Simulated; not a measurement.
# Ru4Se8, a composed functional: a self-consistent calculation at fixed positions

Program: an electronic-structure code (development build), plane waves with its own PAW datasets. The cell is a known structure type with other elements put in, at an estimated volume. It was generated, and needn't be a real material.

## Input

Lengths are in Å, energies in eV and positions fractional. Keys for the starting density, mixing and convergence are left out.

```yaml
crystal:
  lattice:
    - [5.85698174, 0.0, 0.0]
    - [0.0, 5.85698174, 0.0]
    - [0.0, 0.0, 5.85698174]
  atoms:
    - { symbol: Ru, position: [0.0, 0.0, 0.0] }
    - { symbol: Ru, position: [0.5, 0.0, 0.5] }
    - { symbol: Ru, position: [0.5, 0.5, 0.0] }
    - { symbol: Ru, position: [0.0, 0.5, 0.5] }
    - { symbol: Se, position: [0.38616, 0.38616, 0.38616] }
    - { symbol: Se, position: [0.11384, 0.61384, 0.88616] }
    - { symbol: Se, position: [0.88616, 0.11384, 0.61384] }
    - { symbol: Se, position: [0.61384, 0.88616, 0.11384] }
    - { symbol: Se, position: [0.61384, 0.61384, 0.61384] }
    - { symbol: Se, position: [0.88616, 0.38616, 0.11384] }
    - { symbol: Se, position: [0.11384, 0.88616, 0.38616] }
    - { symbol: Se, position: [0.38616, 0.11384, 0.88616] }
kpoints:
  mp_grid: { grid: [3, 3, 3], shift: [0.5, 0.5, 0.5] }
magnetization:
  spin_polarized: false
scf:
  occupations: { method: fermi_dirac }
  lower_state_search: "off"
hamiltonian:
  pseudopotentials: { kind: paw }
  xc: { exchange: { b88: 0.88, pbe: 0.12 }, correlation: lyp }
basis:
  ecutwfc: 420
```

## Result

- Free energy: -67394.3208 eV per cell, -5616.1934 eV per atom (its zero depends on the PAW datasets)
- Energy extrapolated to zero smearing: -67394.3203 eV per cell
- Valence electrons: 192
- k-points at the start of the run: 4
- Spin: not polarised

Electrons near each atom are the smooth valence density's integral over a sphere (radii in Å: Ru 1.40, Se 1.40). The spheres may overlap, only waves up to 11 Å⁻¹ are summed, and the values aren't ionic charges.

| Atom | Electrons |
|---|---|
| Ru 1 | 15.51 |
| Ru 2 | 15.51 |
| Ru 3 | 15.51 |
| Ru 4 | 15.51 |
| Se 5 | 15.40 |
| Se 6 | 15.40 |
| Se 7 | 15.40 |
| Se 8 | 15.40 |
| Se 9 | 15.40 |
| Se 10 | 15.40 |
| Se 11 | 15.40 |
| Se 12 | 15.40 |

Long-wave Fourier components of the smooth valence density, as its integral over the cell times exp(-iG·r), in electrons:

| h k l | d, Å | Re | Im |
|---|---|---|---|
| 1 1 1 | 3.381 | 2.88 | 0.00 |
| 1 1 -1 | 3.381 | 2.88 | 0.00 |
| 1 -1 1 | 3.381 | 2.88 | 0.00 |
| 1 -1 -1 | 3.381 | 2.88 | 0.00 |
| 0 0 2 | 2.929 | 50.0 | 0.00 |
| 0 2 0 | 2.929 | 50.0 | 0.00 |
| 2 0 0 | 2.929 | 50.0 | 0.00 |
| 0 2 1 | 2.619 | 51.3 | 0.00 |
| 0 2 -1 | 2.619 | -51.3 | 0.00 |
| 1 0 2 | 2.619 | 51.3 | 0.00 |
| 1 0 -2 | 2.619 | -51.3 | 0.00 |
| 2 1 0 | 2.619 | 51.3 | 0.00 |
| 2 -1 0 | 2.619 | -51.3 | 0.00 |
| 1 1 2 | 2.391 | -36.2 | 0.00 |

This state isn't known to be the ground state.
